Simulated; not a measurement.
# BiNaF6, a composed functional: a self-consistent calculation at fixed positions

Program: an electronic-structure code (development build), plane waves with its own PAW datasets. The cell matches entry 1527497 of the Crystallography Open Database, at 0.965 times its volume per atom.

## Input

Lengths are in Å, energies in eV and positions fractional. Keys for the starting density, mixing and convergence are left out.

```yaml
crystal:
  lattice:
    - [2.70172576, 1.55984641, 4.9936766]
    - [-2.70172576, 1.55984641, 4.9936766]
    - [0.0, -3.11968293, 4.9936766]
  atoms:
    - { symbol: Bi, position: [0.0, 0.0, 0.0] }
    - { symbol: Na, position: [0.5, 0.5, 0.5] }
    - { symbol: F, position: [0.399, 0.815, 0.026] }
    - { symbol: F, position: [0.026, 0.399, 0.815] }
    - { symbol: F, position: [0.815, 0.026, 0.399] }
    - { symbol: F, position: [0.601, 0.185, 0.974] }
    - { symbol: F, position: [0.974, 0.601, 0.185] }
    - { symbol: F, position: [0.185, 0.974, 0.601] }
kpoints:
  mp_grid: { grid: [4, 4, 4], shift: [0.5, 0.5, 0.5] }
magnetization:
  spin_polarized: false
scf:
  occupations: { method: fermi_dirac }
  lower_state_search: "off"
hamiltonian:
  pseudopotentials: { kind: paw }
  xc: { exchange: r2scan, correlation: pbe }
basis:
  ecutwfc: 500
```

## Result

- Free energy: -18757.7964 eV per cell, -2344.7246 eV per atom (its zero depends on the PAW datasets)
- Energy extrapolated to zero smearing: -18757.7964 eV per cell
- Valence electrons: 66
- k-points at the start of the run: 12
- Spin: not polarised

Electrons near each atom are the smooth valence density's integral over a sphere (radii in Å: Bi 1.40, Na 1.40, F 0.96). The spheres may overlap, only waves up to 11 Å⁻¹ are summed, and the values aren't ionic charges.

| Atom | Electrons |
|---|---|
| Bi 1 | 13.27 |
| Na 2 | 8.15 |
| F 3 | 6.74 |
| F 4 | 6.74 |
| F 5 | 6.74 |
| F 6 | 6.74 |
| F 7 | 6.74 |
| F 8 | 6.74 |

Long-wave Fourier components of the smooth valence density, as its integral over the cell times exp(-iG·r), in electrons:

| h k l | d, Å | Re | Im |
|---|---|---|---|
| 1 1 1 | 4.994 | 5.79 | 0.00 |
| 0 0 1 | 4.467 | 10.3 | 0.00 |
| 0 1 0 | 4.467 | 10.3 | 0.00 |
| 1 0 0 | 4.467 | 10.3 | 0.00 |
| 1 1 0 | 3.969 | 15.4 | 0.00 |
| 0 1 1 | 3.969 | 15.4 | 0.00 |
| 1 0 1 | 3.969 | 15.4 | 0.00 |
| 1 2 1 | 2.924 | 16.2 | 0.00 |
| 2 1 1 | 2.924 | 16.2 | 0.00 |
| 1 1 2 | 2.924 | 16.2 | 0.00 |
| 0 1 -1 | 2.702 | -0.32 | 0.00 |
| 1 0 -1 | 2.702 | -0.32 | 0.00 |
| 1 -1 0 | 2.702 | -0.32 | 0.00 |
| 2 2 1 | 2.523 | -5.74 | 0.00 |

This state isn't known to be the ground state.
